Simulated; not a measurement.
# Se4TiZrRh6B2Tm2, PBEsol: a self-consistent calculation at fixed positions

Program: an electronic-structure code (development build), plane waves with its own PAW datasets. The cell is a stack of two films. It was generated, and needn't be a real material.

## Input

Lengths are in Å, energies in eV and positions fractional. Keys for the starting density, mixing and convergence are left out.

```yaml
crystal:
  lattice:
    - [3.848319, 0.007538, -0.014634]
    - [-0.011541, -5.849111, 0.04642]
    - [-0.046509, -0.09636, 12.090267]
  atoms:
    - { symbol: Se, position: [0.360652, 0.253937, 0.198089] }
    - { symbol: Se, position: [0.360648, 0.752835, 0.363165] }
    - { symbol: Ti, position: [0.352822, 0.998226, 0.044644] }
    - { symbol: Se, position: [0.873027, 0.252545, 0.43789] }
    - { symbol: Se, position: [0.865235, 0.753775, 0.122069] }
    - { symbol: Zr, position: [0.855623, 0.008086, 0.28356] }
    - { symbol: Rh, position: [0.381201, 0.427346, 0.575736] }
    - { symbol: Rh, position: [0.372669, 0.92183, 0.818291] }
    - { symbol: Rh, position: [0.870397, 0.680511, 0.697053] }
    - { symbol: Rh, position: [0.867679, 0.179057, 0.937916] }
    - { symbol: Rh, position: [0.875902, 0.172724, 0.694313] }
    - { symbol: Rh, position: [0.871412, 0.676872, 0.937612] }
    - { symbol: B, position: [0.881106, 0.429646, 0.571321] }
    - { symbol: B, position: [0.8689, 0.93345, 0.817021] }
    - { symbol: Tm, position: [0.374709, 0.9275, 0.570152] }
    - { symbol: Tm, position: [0.400374, 0.425194, 0.816485] }
kpoints:
  mp_grid: { grid: [5, 3, 2], shift: [0.0, 0.5, 0.0] }
magnetization:
  spin_polarized: false
scf:
  occupations: { method: fermi_dirac, width: 0.015 }
  lower_state_search: "off"
hamiltonian:
  pseudopotentials: { kind: paw }
  xc: pbesol
basis:
  ecutwfc: 420
```

## Result

- Free energy: -92235.2539 eV per cell, -5764.7034 eV per atom (its zero depends on the PAW datasets)
- Energy extrapolated to zero smearing: -92235.2320 eV per cell
- Valence electrons: 242
- k-points at the start of the run: 16
- Spin: not polarised

Electrons near each atom are the smooth valence density's integral over a sphere (radii in Å: Se 1.40, Ti 1.40, Zr 1.40, Rh 1.40, B 1.15, Tm 1.40). The spheres may overlap, only waves up to 11 Å⁻¹ are summed, and the values aren't ionic charges.

| Atom | Electrons |
|---|---|
| Se 1 | 15.20 |
| Se 2 | 15.17 |
| Ti 3 | 11.12 |
| Se 4 | 15.39 |
| Se 5 | 15.40 |
| Zr 6 | 10.41 |
| Rh 7 | 16.77 |
| Rh 8 | 16.85 |
| Rh 9 | 16.57 |
| Rh 10 | 16.46 |
| Rh 11 | 16.63 |
| Rh 12 | 16.51 |
| B 13 | 3.68 |
| B 14 | 3.92 |
| Tm 15 | 21.06 |
| Tm 16 | 21.15 |

Long-wave Fourier components of the smooth valence density, as its integral over the cell times exp(-iG·r), in electrons:

| h k l | d, Å | Re | Im |
|---|---|---|---|
| 0 0 1 | 12.089 | -0.51 | 42.3 |
| 0 0 2 | 6.044 | -7.06 | 0.40 |
| 0 1 0 | 5.848 | 20.2 | 0.05 |
| 0 1 1 | 5.298 | 5.33 | -5.49 |
| 0 1 -1 | 5.232 | 1.82 | 20.7 |
| 0 1 2 | 4.237 | 7.75 | -4.03 |
| 0 1 -2 | 4.170 | 1.65 | 7.72 |
| 0 0 3 | 4.030 | -8.61 | 11.8 |
| 1 0 0 | 3.848 | -7.24 | -3.45 |
| 1 0 -1 | 3.675 | 15.2 | 19.4 |
| 1 0 1 | 3.659 | 12.5 | 10.8 |
| 0 1 3 | 3.343 | 20.6 | 19.5 |
| 0 1 -3 | 3.294 | 1.53 | 13.0 |
| 1 0 -2 | 3.257 | 8.54 | 3.44 |

This state isn't known to be the ground state.
